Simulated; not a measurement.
# Si2Ti6, r2SCAN: a self-consistent calculation at fixed positions

Program: an electronic-structure code (development build), plane waves with its own PAW datasets. The cell is a known structure type with other elements put in, at an estimated volume. It was generated, and needn't be a real material.

## Input

Lengths are in Å, energies in eV and positions fractional. Keys for the starting density, mixing and convergence are left out.

```yaml
crystal:
  lattice:
    - [4.842274, 0.0, 0.0]
    - [0.0, 4.842274, 0.0]
    - [0.0, 0.0, 4.842274]
  atoms:
    - { symbol: Si, position: [0.0, 0.0, 0.0] }
    - { symbol: Si, position: [0.5, 0.5, 0.5] }
    - { symbol: Ti, position: [0.25, 0.0, 0.5] }
    - { symbol: Ti, position: [0.5, 0.75, 0.0] }
    - { symbol: Ti, position: [0.75, 0.0, 0.5] }
    - { symbol: Ti, position: [0.5, 0.25, 0.0] }
    - { symbol: Ti, position: [0.0, 0.5, 0.75] }
    - { symbol: Ti, position: [0.0, 0.5, 0.25] }
kpoints:
  mp_grid: { grid: [4, 4, 4], shift: [0.5, 0.5, 0.5] }
magnetization:
  spin_polarized: false
scf:
  occupations: { method: fermi_dirac, width: 0.041 }
  lower_state_search: "off"
hamiltonian:
  pseudopotentials: { kind: paw }
  xc: r2scan
basis:
  ecutwfc: 500
```

## Result

- Free energy: -16307.6403 eV per cell, -2038.4550 eV per atom (its zero depends on the PAW datasets)
- Energy extrapolated to zero smearing: -16307.6019 eV per cell
- Valence electrons: 80
- k-points at the start of the run: 4
- Spin: not polarised

Electrons near each atom are the smooth valence density's integral over a sphere (radii in Å: Si 1.40, Ti 1.40). The spheres may overlap, only waves up to 11 Å⁻¹ are summed, and the values aren't ionic charges.

| Atom | Electrons |
|---|---|
| Si 1 | 3.72 |
| Si 2 | 3.72 |
| Ti 3 | 11.31 |
| Ti 4 | 11.31 |
| Ti 5 | 11.31 |
| Ti 6 | 11.31 |
| Ti 7 | 11.31 |
| Ti 8 | 11.31 |

Long-wave Fourier components of the smooth valence density, as the integral over the cell of the density times exp(-iG·r), in electrons:

| h k l | d, Å | Re | Im |
|---|---|---|---|
| 0 1 1 | 3.424 | -13.2 | 0.00 |
| 0 1 -1 | 3.424 | -13.2 | 0.00 |
| 1 0 1 | 3.424 | -13.2 | 0.00 |
| 1 0 -1 | 3.424 | -13.2 | 0.00 |
| 1 1 0 | 3.424 | -13.2 | 0.00 |
| 1 -1 0 | 3.424 | -13.2 | 0.00 |
| 0 0 2 | 2.421 | 13.0 | 0.00 |
| 0 2 0 | 2.421 | 13.0 | 0.00 |
| 2 0 0 | 2.421 | 13.0 | 0.00 |
| 0 1 2 | 2.166 | 21.1 | 0.00 |
| 0 1 -2 | 2.166 | 21.1 | 0.00 |
| 0 2 1 | 2.166 | -21.1 | 0.00 |
| 0 2 -1 | 2.166 | -21.1 | 0.00 |
| 1 0 2 | 2.166 | -21.1 | 0.00 |

This state isn't known to be the ground state.
